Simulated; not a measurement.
# Se4Cl4Hg6, a composed functional: a self-consistent calculation at fixed positions

Program: an electronic-structure code (development build), plane waves with its own PAW datasets. The cell is a slab in vacuum. It was generated, and needn't be a real material.

## Input

Lengths are in Å, energies in eV and positions fractional. Keys for the starting density, mixing and convergence are left out.

```yaml
crystal:
  lattice:
    - [8.054613, 0.0, 0.0]
    - [-2.640068, 7.527062, 0.0]
    - [0.0, 0.0, 22.53817438]
  atoms:
    - { symbol: Se, position: [0.343275, 0.319904, 0.47778513] }
    - { symbol: Se, position: [0.492569, 0.056231, 0.61266923] }
    - { symbol: Se, position: [0.770328, 0.738479, 0.47324784] }
    - { symbol: Se, position: [0.084569, 0.590614, 0.59993167] }
    - { symbol: Cl, position: [0.567662, 0.582998, 0.62286209] }
    - { symbol: Cl, position: [0.05883, 0.079112, 0.61874524] }
    - { symbol: Cl, position: [0.792462, 0.291705, 0.48224689] }
    - { symbol: Cl, position: [0.323167, 0.825113, 0.47287085] }
    - { symbol: Hg, position: [0.095918, 0.028356, 0.48940107] }
    - { symbol: Hg, position: [0.782491, 0.344768, 0.58646083] }
    - { symbol: Hg, position: [0.448248, 0.225855, 0.40312573] }
    - { symbol: Hg, position: [0.637417, 0.862478, 0.53843428] }
    - { symbol: Hg, position: [0.147847, 0.429907, 0.41723557] }
    - { symbol: Hg, position: [0.701968, 0.910101, 0.37713791] }
kpoints:
  mp_grid: { grid: [3, 3, 1], shift: [0.0, 0.0, 0.0] }
magnetization:
  spin_polarized: false
scf:
  occupations: { method: gaussian, width: 0.0293 }
  lower_state_search: "off"
hamiltonian:
  pseudopotentials: { kind: paw }
  xc: { exchange: { pbe: 0.2, b88: 0.8 }, correlation: lyp }
efield:
  axis: 3
  dipole_correction: true
  amplitude: 0.049
basis:
  ecutwfc: 420
```

## Result

- Free energy: -109238.0193 eV per cell, -7802.7157 eV per atom (its zero depends on the PAW datasets)
- Energy extrapolated to zero smearing: -109238.0138 eV per cell
- Valence electrons: 212
- k-points at the start of the run: 5
- Spin: not polarised

Electrons near each atom are the smooth valence density's integral over a sphere (radii in Å: Se 1.40, Cl 1.28, Hg 1.40). The spheres may overlap, only waves up to 11 Å⁻¹ are summed, and the values aren't ionic charges.

| Atom | Electrons |
|---|---|
| Se 1 | 15.44 |
| Se 2 | 14.63 |
| Se 3 | 15.10 |
| Se 4 | 14.58 |
| Cl 5 | 6.05 |
| Cl 6 | 6.01 |
| Cl 7 | 6.21 |
| Cl 8 | 6.13 |
| Hg 9 | 18.45 |
| Hg 10 | 18.53 |
| Hg 11 | 18.75 |
| Hg 12 | 18.66 |
| Hg 13 | 18.50 |
| Hg 14 | 18.45 |

Long-wave Fourier components of the smooth valence density, as its integral over the cell times exp(-iG·r), in electrons:

| h k l | d, Å | Re | Im |
|---|---|---|---|
| 0 0 1 | 22.538 | -183 | 1.18 |
| 0 0 2 | 11.269 | 112 | 0.08 |
| 1 0 0 | 7.601 | -14.3 | 13.5 |
| 0 1 0 | 7.527 | 16.7 | -16.5 |
| 0 0 3 | 7.513 | -31.1 | -4.80 |
| 1 0 1 | 7.202 | 3.44 | -4.52 |
| 1 0 -1 | 7.202 | 16.4 | -15.1 |
| 0 1 1 | 7.139 | -17.8 | 8.18 |
| 0 1 -1 | 7.139 | -10.5 | 19.0 |
| 1 -1 0 | 6.539 | 7.33 | 10.8 |
| 1 0 2 | 6.301 | 15.6 | -6.18 |
| 1 0 -2 | 6.301 | -14.8 | 9.00 |
| 1 -1 1 | 6.280 | 1.20 | -31.5 |
| 1 -1 -1 | 6.280 | -22.2 | 15.0 |

This state isn't known to be the ground state.
